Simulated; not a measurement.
# GeCu2S4Cd, PBE: a self-consistent calculation at fixed positions

Program: an electronic-structure code (development build), plane waves with its own PAW datasets. The cell is a known structure type with other elements put in, then strained and with its atoms displaced. It was generated, and needn't be a real material.

## Input

Lengths are in Å, energies in eV and positions fractional. Keys for the starting density, mixing and convergence are left out.

```yaml
crystal:
  lattice:
    - [-0.012261, 5.585382, -0.004057]
    - [5.516457, -0.012261, -0.003581]
    - [2.755541, 2.790461, -5.283218]
  atoms:
    - { symbol: Ge, position: [0.517433, 0.521615, 0.985471] }
    - { symbol: Cu, position: [0.287873, 0.794222, 0.456008] }
    - { symbol: Cu, position: [0.790804, 0.254134, 0.482737] }
    - { symbol: S, position: [0.416091, 0.439699, 0.739929] }
    - { symbol: S, position: [0.630283, 0.103165, 0.278043] }
    - { symbol: S, position: [0.842862, 0.83856, 0.743074] }
    - { symbol: S, position: [0.139639, 0.643543, 0.264501] }
    - { symbol: Cd, position: [0.993828, 0.006613, 0.03089] }
kpoints:
  mp_grid: { grid: [4, 4, 4], shift: [0.0, 0.0, 0.0] }
magnetization:
  spin_polarized: false
scf:
  occupations: { method: fermi_dirac }
  lower_state_search: "off"
hamiltonian:
  pseudopotentials: { kind: paw }
  xc: pbe
basis:
  ecutwfc: 420
```

## Result

- Free energy: -29409.4539 eV per cell, -3676.1817 eV per atom (its zero depends on the PAW datasets)
- Energy extrapolated to zero smearing: -29409.4454 eV per cell
- Valence electrons: 96
- k-points at the start of the run: 36
- Spin: not polarised

Electrons near each atom are the smooth valence density's integral over a sphere (radii in Å: Ge 1.40, Cu 1.40, S 1.32, Cd 1.40). The spheres may overlap, only waves up to 11 Å⁻¹ are summed, and the values aren't ionic charges.

| Atom | Electrons |
|---|---|
| Ge 1 | 13.39 |
| Cu 2 | 18.93 |
| Cu 3 | 18.57 |
| S 4 | 5.46 |
| S 5 | 5.64 |
| S 6 | 5.60 |
| S 7 | 5.51 |
| Cd 8 | 18.92 |

Long-wave Fourier components of the smooth valence density, as the integral over the cell of the density times exp(-iG·r), in electrons:

| h k l | d, Å | Re | Im |
|---|---|---|---|
| 0 0 1 | 5.279 | -6.53 | -8.70 |
| 1 0 1 | 4.940 | 0.48 | -3.76 |
| 1 0 0 | 4.934 | 3.86 | 3.21 |
| 0 1 1 | 4.892 | 1.70 | -5.90 |
| 0 1 0 | 4.887 | 8.41 | 3.17 |
| 1 -1 0 | 3.933 | -5.42 | 5.57 |
| 1 1 1 | 3.916 | -4.67 | 0.94 |
| 1 -1 1 | 3.154 | 53.0 | 13.6 |
| 1 -1 -1 | 3.154 | 52.1 | -16.7 |
| 1 1 2 | 3.148 | 50.4 | -16.6 |
| 1 1 0 | 3.142 | 51.3 | -3.49 |
| 1 0 2 | 2.980 | 8.78 | -5.44 |
| 1 0 -1 | 2.976 | 6.92 | 4.63 |
| 0 1 2 | 2.969 | 2.39 | -7.53 |

This state isn't known to be the ground state.
